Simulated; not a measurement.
# GaAg, PBE: a self-consistent calculation at fixed positions

Program: an electronic-structure code (development build), plane waves with its own PAW datasets. The cell matches entry 1509342 of the Crystallography Open Database, at 1.001 times its volume per atom.

## Input

Lengths are in Å, energies in eV and positions fractional. Keys for the starting density, mixing and convergence are left out.

```yaml
crystal:
  lattice:
    - [3.171627, 0.0, 0.0]
    - [0.0, 3.171627, 0.0]
    - [0.0, 0.0, 3.171627]
  atoms:
    - { symbol: Ga, position: [0.5, 0.5, 0.5] }
    - { symbol: Ag, position: [0.0, 0.0, 0.0] }
kpoints:
  mp_grid: { grid: [6, 6, 6], shift: [0.5, 0.5, 0.5] }
magnetization:
  spin_polarized: false
scf:
  occupations: { method: fermi_dirac }
  lower_state_search: "off"
hamiltonian:
  pseudopotentials: { kind: paw }
  xc: pbe
basis:
  ecutwfc: 420
```

## Result

- Free energy: -11373.3186 eV per cell, -5686.6593 eV per atom (its zero depends on the PAW datasets)
- Energy extrapolated to zero smearing: -11373.3063 eV per cell
- Valence electrons: 32
- k-points at the start of the run: 10
- Spin: not polarised

Electrons near each atom are the smooth valence density's integral over a sphere (radii in Å: Ga 1.40, Ag 1.40). The spheres may overlap, only waves up to 11 Å⁻¹ are summed, and the values aren't ionic charges.

| Atom | Electrons |
|---|---|
| Ga 1 | 12.13 |
| Ag 2 | 18.21 |

Long-wave Fourier components of the smooth valence density, as its integral over the cell times exp(-iG·r), in electrons:

| h k l | d, Å | Re | Im |
|---|---|---|---|
| 0 0 1 | 3.172 | 3.76 | 0.00 |
| 0 1 0 | 3.172 | 3.76 | 0.00 |
| 1 0 0 | 3.172 | 3.76 | 0.00 |
| 0 1 1 | 2.243 | 17.1 | 0.00 |
| 0 1 -1 | 2.243 | 17.1 | 0.00 |
| 1 0 1 | 2.243 | 17.1 | 0.00 |
| 1 0 -1 | 2.243 | 17.1 | 0.00 |
| 1 1 0 | 2.243 | 17.1 | 0.00 |
| 1 -1 0 | 2.243 | 17.1 | 0.00 |
| 1 1 1 | 1.831 | 0.88 | 0.00 |
| 1 1 -1 | 1.831 | 0.88 | 0.00 |
| 1 -1 1 | 1.831 | 0.88 | 0.00 |
| 1 -1 -1 | 1.831 | 0.88 | 0.00 |
| 0 0 2 | 1.586 | 11.3 | 0.00 |

This state isn't known to be the ground state.
